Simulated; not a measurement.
# Ge2O10Na2In2, r2SCAN: a self-consistent calculation at fixed positions

Program: an electronic-structure code (development build), plane waves with its own PAW datasets. The cell is a known structure type with other elements put in, then strained and with its atoms displaced. It was generated, and needn't be a real material.

## Input

Lengths are in Å, energies in eV and positions fractional. Keys for the starting density, mixing and convergence are left out.

```yaml
crystal:
  lattice:
    - [3.342311, 4.353439, -0.074642]
    - [3.268694, -4.297758, 0.042795]
    - [2.991103, 0.111637, -6.393408]
  atoms:
    - { symbol: Ge, position: [0.311663, 0.687381, 0.75671] }
    - { symbol: Ge, position: [0.672317, 0.304038, 0.254092] }
    - { symbol: O, position: [0.616819, 0.765821, 0.585125] }
    - { symbol: O, position: [0.237641, 0.380142, 0.91502] }
    - { symbol: O, position: [0.381437, 0.237729, 0.412139] }
    - { symbol: O, position: [0.750248, 0.614959, 0.094799] }
    - { symbol: Na, position: [0.328923, 0.671103, 0.252167] }
    - { symbol: Na, position: [0.663394, 0.316784, 0.756676] }
    - { symbol: In, position: [0.002088, 0.010443, 0.99328] }
    - { symbol: In, position: [0.004169, 0.987686, 0.508309] }
    - { symbol: O, position: [0.308567, 0.920809, 0.874789] }
    - { symbol: O, position: [0.099083, 0.695893, 0.618711] }
    - { symbol: O, position: [0.682021, 0.077602, 0.115869] }
    - { symbol: O, position: [0.895919, 0.305597, 0.373608] }
    - { symbol: O, position: [0.07004, 0.921936, 0.237227] }
    - { symbol: O, position: [0.931077, 0.077677, 0.749206] }
kpoints:
  mp_grid: { grid: [4, 4, 3], shift: [0.5, 0.0, 0.0] }
magnetization:
  spin_polarized: false
scf:
  occupations: { method: fermi_dirac }
  lower_state_search: "off"
hamiltonian:
  pseudopotentials: { kind: paw }
  xc: r2scan
basis:
  ecutwfc: 500
```

## Result

- Free energy: -28480.9504 eV per cell, -1780.0594 eV per atom (its zero depends on the PAW datasets)
- Energy extrapolated to zero smearing: -28480.7504 eV per cell
- Valence electrons: 132
- k-points at the start of the run: 24
- Spin: not polarised

Electrons near each atom are the smooth valence density's integral over a sphere (radii in Å: Ge 1.40, O 0.95, Na 1.40, In 1.40). The spheres may overlap, only waves up to 11 Å⁻¹ are summed, and the values aren't ionic charges.

| Atom | Electrons |
|---|---|
| Ge 1 | 16.26 |
| Ge 2 | 16.52 |
| O 3 | 5.88 |
| O 4 | 5.93 |
| O 5 | 5.99 |
| O 6 | 5.85 |
| Na 7 | 8.45 |
| Na 8 | 8.44 |
| In 9 | 13.19 |
| In 10 | 12.81 |
| O 11 | 5.90 |
| O 12 | 5.88 |
| O 13 | 5.83 |
| O 14 | 5.81 |
| O 15 | 5.71 |
| O 16 | 5.80 |

Long-wave Fourier components of the smooth valence density, as its integral over the cell times exp(-iG·r), in electrons:

| h k l | d, Å | Re | Im |
|---|---|---|---|
| 0 0 1 | 6.377 | 0.81 | 0.71 |
| 1 0 0 | 4.924 | 9.37 | -1.13 |
| 0 1 0 | 4.907 | 13.3 | -0.44 |
| 1 0 1 | 4.857 | 14.4 | 1.56 |
| 0 1 1 | 4.733 | -12.6 | 0.16 |
| 1 -1 0 | 4.324 | -2.39 | -0.86 |
| 1 -1 1 | 3.625 | -10.4 | 1.65 |
| 1 -1 -1 | 3.535 | 11.4 | 1.37 |
| 0 1 -1 | 3.379 | 14.6 | -2.49 |
| 1 0 -1 | 3.347 | -15.5 | -2.08 |
| 1 1 1 | 3.302 | 0.62 | -0.21 |
| 1 0 2 | 3.284 | 36.6 | -1.35 |
| 0 1 2 | 3.212 | 37.2 | -1.08 |
| 0 0 2 | 3.189 | -17.7 | 1.02 |

This state isn't known to be the ground state.
